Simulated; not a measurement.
# Ba3P2O8, a composed functional: a self-consistent calculation at fixed positions

Program: an electronic-structure code (development build), plane waves with its own PAW datasets. The cell is strained, with displaced atoms. It was generated, and needn't be a real material.

## Input

Lengths are in Å, energies in eV and positions fractional. Keys for the starting density, mixing and convergence are left out.

```yaml
crystal:
  lattice:
    - [5.514368, 0.001271, 0.013886]
    - [-2.756084, 4.7714, -0.036332]
    - [-2.739476, 1.547662, 6.879086]
  atoms:
    - { symbol: Ba, position: [0.986978, 0.003257, 0.994192] }
    - { symbol: Ba, position: [0.226897, 0.798556, 0.632814] }
    - { symbol: Ba, position: [0.782847, 0.184912, 0.377824] }
    - { symbol: P, position: [0.410361, 0.597486, 0.226478] }
    - { symbol: P, position: [0.574965, 0.418682, 0.77665] }
    - { symbol: O, position: [0.330846, 0.656689, 0.002712] }
    - { symbol: O, position: [0.646496, 0.332338, 0.00182] }
    - { symbol: O, position: [0.2751, 0.712668, 0.301574] }
    - { symbol: O, position: [0.28696, 0.25861, 0.321678] }
    - { symbol: O, position: [0.722798, 0.704603, 0.309863] }
    - { symbol: O, position: [0.732421, 0.301832, 0.692176] }
    - { symbol: O, position: [0.250506, 0.282043, 0.680873] }
    - { symbol: O, position: [0.704332, 0.716066, 0.697176] }
kpoints:
  mp_grid: { grid: [4, 4, 3], shift: [0.0, 0.0, 0.5] }
magnetization:
  spin_polarized: false
scf:
  occupations: { method: methfessel_paxton, width: 0.2235 }
  lower_state_search: "off"
hamiltonian:
  pseudopotentials: { kind: paw }
  xc: { exchange: { pbe: 0.18, rpw86: 0.82 }, correlation: pbesol }
basis:
  ecutwfc: 420
```

## Result

- Free energy: -24159.3373 eV per cell, -1858.4106 eV per atom (its zero depends on the PAW datasets)
- Energy extrapolated to zero smearing: -24159.3373 eV per cell
- Valence electrons: 88
- k-points at the start of the run: 26
- Spin: not polarised

Electrons near each atom are the smooth valence density's integral over a sphere (radii in Å: Ba 1.40, P 1.39, O 0.95). The spheres may overlap, only waves up to 11 Å⁻¹ are summed, and the values aren't ionic charges.

| Atom | Electrons |
|---|---|
| Ba 1 | 7.37 |
| Ba 2 | 7.42 |
| Ba 3 | 7.42 |
| P 4 | 9.93 |
| P 5 | 9.84 |
| O 6 | 5.89 |
| O 7 | 5.86 |
| O 8 | 5.94 |
| O 9 | 5.85 |
| O 10 | 5.99 |
| O 11 | 5.80 |
| O 12 | 5.91 |
| O 13 | 6.07 |

Long-wave Fourier components of the smooth valence density, as the integral over the cell of the density times exp(-iG·r), in electrons:

| h k l | d, Å | Re | Im |
|---|---|---|---|
| 0 0 1 | 6.895 | -3.18 | 0.49 |
| 0 1 0 | 4.662 | -7.44 | -0.02 |
| 1 0 0 | 4.651 | -8.07 | -0.36 |
| 1 -1 -1 | 4.641 | -6.69 | -0.43 |
| 1 -1 0 | 4.352 | 5.24 | 1.13 |
| 1 0 -1 | 4.339 | 4.06 | -0.23 |
| 0 1 1 | 4.313 | 3.82 | -0.04 |
| 0 1 -1 | 3.529 | -6.12 | 1.75 |
| 1 0 1 | 3.505 | -5.76 | 1.14 |
| 1 -1 -2 | 3.489 | -4.14 | -1.15 |
| 0 0 2 | 3.448 | -11.2 | 0.28 |
| 1 -1 1 | 3.143 | 6.89 | 0.24 |
| 1 0 -2 | 3.130 | 6.93 | -0.21 |
| 0 1 2 | 3.107 | 7.48 | -0.92 |

This state isn't known to be the ground state.
